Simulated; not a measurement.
# P8Zr6, a composed functional: a self-consistent calculation at fixed positions

Program: an electronic-structure code (development build), plane waves with its own PAW datasets. The cell is a known structure type with other elements put in, at an estimated volume. It was generated, and needn't be a real material.

## Input

Lengths are in Å, energies in eV and positions fractional. Keys for the starting density, mixing and convergence are left out.

```yaml
crystal:
  lattice:
    - [-3.885035, 3.885035, 3.885035]
    - [3.885035, -3.885035, 3.885035]
    - [3.885035, 3.885035, -3.885035]
  atoms:
    - { symbol: P, position: [0.166, 0.166, 0.166] }
    - { symbol: P, position: [0.834, 0.5, 0.0] }
    - { symbol: P, position: [0.5, 0.0, 0.334] }
    - { symbol: P, position: [0.0, 0.834, 0.5] }
    - { symbol: P, position: [0.334, 0.5, 0.0] }
    - { symbol: P, position: [0.666, 0.666, 0.666] }
    - { symbol: P, position: [0.0, 0.334, 0.5] }
    - { symbol: P, position: [0.5, 0.0, 0.834] }
    - { symbol: Zr, position: [0.25, 0.625, 0.375] }
    - { symbol: Zr, position: [0.375, 0.25, 0.625] }
    - { symbol: Zr, position: [0.75, 0.875, 0.125] }
    - { symbol: Zr, position: [0.125, 0.75, 0.875] }
    - { symbol: Zr, position: [0.625, 0.375, 0.25] }
    - { symbol: Zr, position: [0.875, 0.125, 0.75] }
kpoints:
  mp_grid: { grid: [4, 4, 4], shift: [0.0, 0.0, 0.0] }
magnetization:
  spin_polarized: false
scf:
  occupations: { method: gaussian, width: 0.0638 }
  lower_state_search: "off"
hamiltonian:
  pseudopotentials: { kind: paw }
  xc: { exchange: slater, correlation: pbe }
basis:
  ecutwfc: 420
```

## Result

- Free energy: -29902.7514 eV per cell, -2135.9108 eV per atom (its zero depends on the PAW datasets)
- Energy extrapolated to zero smearing: -29902.7480 eV per cell
- Valence electrons: 112
- k-points at the start of the run: 8
- Spin: not polarised

Electrons near each atom are the smooth valence density's integral over a sphere (radii in Å: P 1.39, Zr 1.40). The spheres may overlap, only waves up to 11 Å⁻¹ are summed, and the values aren't ionic charges.

| Atom | Electrons |
|---|---|
| P 1 | 4.73 |
| P 2 | 4.73 |
| P 3 | 4.73 |
| P 4 | 4.73 |
| P 5 | 4.73 |
| P 6 | 4.73 |
| P 7 | 4.73 |
| P 8 | 4.73 |
| Zr 9 | 10.19 |
| Zr 10 | 10.19 |
| Zr 11 | 10.19 |
| Zr 12 | 10.19 |
| Zr 13 | 10.19 |
| Zr 14 | 10.19 |

Long-wave Fourier components of the smooth valence density, as its integral over the cell times exp(-iG·r), in electrons:

| h k l | d, Å | Re | Im |
|---|---|---|---|
| 1 1 0 | 3.172 | 6.65 | 14.2 |
| 0 1 1 | 3.172 | 6.65 | 14.2 |
| 0 1 -2 | 3.172 | 6.65 | 14.2 |
| 0 2 -1 | 3.172 | -6.65 | 14.2 |
| 1 0 1 | 3.172 | 6.65 | 14.2 |
| 1 1 -2 | 3.172 | -6.65 | -14.2 |
| 1 -2 1 | 3.172 | -6.65 | -14.2 |
| 2 0 -1 | 3.172 | 6.65 | -14.2 |
| 1 0 -2 | 3.172 | -6.65 | -14.2 |
| 1 -2 0 | 3.172 | 6.65 | 14.2 |
| 2 -1 0 | 3.172 | -6.65 | 14.2 |
| 2 -1 -1 | 3.172 | -6.65 | 14.2 |
| 0 0 2 | 2.747 | -7.64 | 0.00 |
| 0 2 0 | 2.747 | -7.64 | 0.00 |

This state isn't known to be the ground state.
